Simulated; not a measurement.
# Cu6Zn4, a composed functional +U: a self-consistent calculation at fixed positions

Program: an electronic-structure code (development build), plane waves with its own PAW datasets. The cell is a known structure type with other elements put in, then strained and with its atoms displaced. It was generated, and needn't be a real material.

## Input

Lengths are in Å, energies in eV and positions fractional. Keys for the starting density, mixing and convergence are left out.

```yaml
crystal:
  lattice:
    - [3.129891, 8.4e-05, 0.001252]
    - [8.4e-05, 3.129878, -6.4e-05]
    - [0.005581, -0.000287, 13.94791]
  atoms:
    - { symbol: Cu, position: [0.977136, 0.546684, 0.238946] }
    - { symbol: Cu, position: [0.439846, 0.950429, 0.757184] }
    - { symbol: Cu, position: [0.01191, 0.454757, 0.667495] }
    - { symbol: Cu, position: [0.468268, 0.944582, 0.328635] }
    - { symbol: Zn, position: [0.978477, 0.465729, 0.431035] }
    - { symbol: Zn, position: [0.479207, 0.985925, 0.568489] }
    - { symbol: Cu, position: [0.983482, 0.484182, 0.041603] }
    - { symbol: Cu, position: [0.564698, 0.00109, 0.956565] }
    - { symbol: Zn, position: [0.010348, 0.544638, 0.857307] }
    - { symbol: Zn, position: [0.531839, 0.038748, 0.140487] }
kpoints:
  mp_grid: { grid: [6, 6, 2], shift: [0.5, 0.5, 0.0] }
magnetization:
  spin_polarized: false
scf:
  occupations: { method: fermi_dirac, width: 0.11 }
  lower_state_search: "off"
hamiltonian:
  pseudopotentials: { kind: paw }
  xc: { exchange: r2scan, correlation: pbesol }
  hubbard:
    projectors: all-electron-ortho-atomic
    sites: [{ species: Cu, l: d, u_eff: 5.65 }]
basis:
  ecutwfc: 500
```

## Result

- Free energy: -53135.3228 eV per cell, -5313.5323 eV per atom (its zero depends on the PAW datasets)
- Energy extrapolated to zero smearing: -53135.2749 eV per cell
- Valence electrons: 162
- k-points at the start of the run: 36
- Spin: not polarised

Electrons near each atom are the smooth valence density's integral over a sphere (radii in Å: Cu 1.40, Zn 1.40). The spheres may overlap, only waves up to 11 Å⁻¹ are summed, and the values aren't ionic charges.

| Atom | Electrons |
|---|---|
| Cu 1 | 18.69 |
| Cu 2 | 18.70 |
| Cu 3 | 18.67 |
| Cu 4 | 18.66 |
| Zn 5 | 11.15 |
| Zn 6 | 11.18 |
| Cu 7 | 18.76 |
| Cu 8 | 18.75 |
| Zn 9 | 11.46 |
| Zn 10 | 11.44 |

Eigenvalues of the Hubbard occupation matrices (for one spin):

- Cu 1 3d: 0.98 0.99 0.99 0.99 0.99
- Cu 2 3d: 0.98 0.99 0.99 0.99 0.99
- Cu 3 3d: 0.98 0.99 0.99 0.99 0.99
- Cu 4 3d: 0.98 0.99 0.99 0.99 0.99
- Cu 7 3d: 0.98 0.99 0.99 0.99 0.99
- Cu 8 3d: 0.98 0.99 0.99 0.99 0.99

Long-wave Fourier components of the smooth valence density, as its integral over the cell times exp(-iG·r), in electrons:

| h k l | d, Å | Re | Im |
|---|---|---|---|
| 0 0 1 | 13.948 | 13.6 | 0.08 |
| 0 0 2 | 6.974 | -14.0 | -0.99 |
| 0 0 3 | 4.649 | 27.9 | 1.03 |
| 0 0 4 | 3.487 | 12.1 | 0.67 |
| 1 0 0 | 3.130 | 2.45 | 1.21 |
| 0 1 0 | 3.130 | -0.06 | 7.46 |
| 1 0 1 | 3.054 | 8.60 | 5.51 |
| 0 1 -1 | 3.054 | -2.80 | -5.83 |
| 0 1 1 | 3.054 | 3.00 | 5.42 |
| 1 0 -1 | 3.053 | -6.37 | 13.8 |
| 1 0 2 | 2.856 | 0.96 | -1.49 |
| 0 1 -2 | 2.856 | 10.2 | -24.1 |
| 0 1 2 | 2.855 | -10.5 | 1.62 |
| 1 0 -2 | 2.855 | 0.00 | 24.1 |

This state isn't known to be the ground state.
